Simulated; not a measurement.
# BiLuO4Er2, PBE +U: a self-consistent calculation at fixed positions

Program: an electronic-structure code (development build), plane waves with its own PAW datasets. The cell is a known structure type with other elements put in, at an estimated volume. It was generated, and needn't be a real material.

## Input

Lengths are in Å, energies in eV and positions fractional. Keys for the starting density, mixing and convergence are left out.

```yaml
crystal:
  lattice:
    - [3.723813, 0.0, 0.0]
    - [0.0, 3.723813, 0.0]
    - [0.0, 0.0, 8.625782]
  atoms:
    - { symbol: Bi, position: [0.0, 0.0, 0.5] }
    - { symbol: Lu, position: [0.0, 0.0, 0.0] }
    - { symbol: O, position: [0.5, 0.0, 0.848] }
    - { symbol: O, position: [0.0, 0.5, 0.848] }
    - { symbol: O, position: [0.5, 0.0, 0.152] }
    - { symbol: O, position: [0.0, 0.5, 0.152] }
    - { symbol: Er, position: [0.5, 0.5, 0.7193] }
    - { symbol: Er, position: [0.5, 0.5, 0.2807] }
kpoints:
  mp_grid: { grid: [5, 5, 2], shift: [0.0, 0.0, 0.5] }
magnetization:
  spin_polarized: false
scf:
  occupations: { method: fermi_dirac }
hamiltonian:
  pseudopotentials: { kind: paw }
  xc: pbe
  hubbard:
    projectors: all-electron-ortho-atomic
    sites: [{ species: Lu, l: f, u_eff: 5.82 }]
basis:
  ecutwfc: 420
```

## Result

- Free energy: -53580.5189 eV per cell, -6697.5649 eV per atom (its zero depends on the PAW datasets)
- Energy extrapolated to zero smearing: -53580.0253 eV per cell
- Valence electrons: 108
- k-points at the start of the run: 6
- Spin: not polarised

Electrons near each atom are the smooth valence density's integral over a sphere (radii in Å: Bi 1.40, Lu 1.40, O 0.95, Er 1.40). The spheres may overlap, only waves up to 11 Å⁻¹ are summed, and the values aren't ionic charges.

| Atom | Electrons |
|---|---|
| Bi 1 | 12.95 |
| Lu 2 | 23.15 |
| O 3 | 5.73 |
| O 4 | 5.73 |
| O 5 | 5.73 |
| O 6 | 5.73 |
| Er 7 | 20.34 |
| Er 8 | 20.34 |

Eigenvalues of the Hubbard occupation matrices (for one spin):

- Lu 2 4f: 1.00 1.00 1.00 1.00 1.00 1.00 1.00

Long-wave Fourier components of the smooth valence density, as its integral over the cell times exp(-iG·r), in electrons:

| h k l | d, Å | Re | Im |
|---|---|---|---|
| 0 0 1 | 8.626 | 15.5 | 0.00 |
| 0 0 2 | 4.313 | -8.49 | 0.00 |
| 0 1 0 | 3.724 | -3.89 | 0.00 |
| 1 0 0 | 3.724 | -3.89 | 0.00 |
| 0 1 1 | 3.419 | 15.6 | 0.00 |
| 0 1 -1 | 3.419 | 15.6 | 0.00 |
| 1 0 1 | 3.419 | 15.6 | 0.00 |
| 1 0 -1 | 3.419 | 15.6 | 0.00 |
| 0 0 3 | 2.875 | 7.73 | 0.00 |
| 0 1 2 | 2.819 | 49.8 | 0.00 |
| 0 1 -2 | 2.819 | 49.8 | 0.00 |
| 1 0 2 | 2.819 | 49.8 | 0.00 |
| 1 0 -2 | 2.819 | 49.8 | 0.00 |
| 1 1 0 | 2.633 | 32.5 | 0.00 |

This state isn't known to be the ground state.
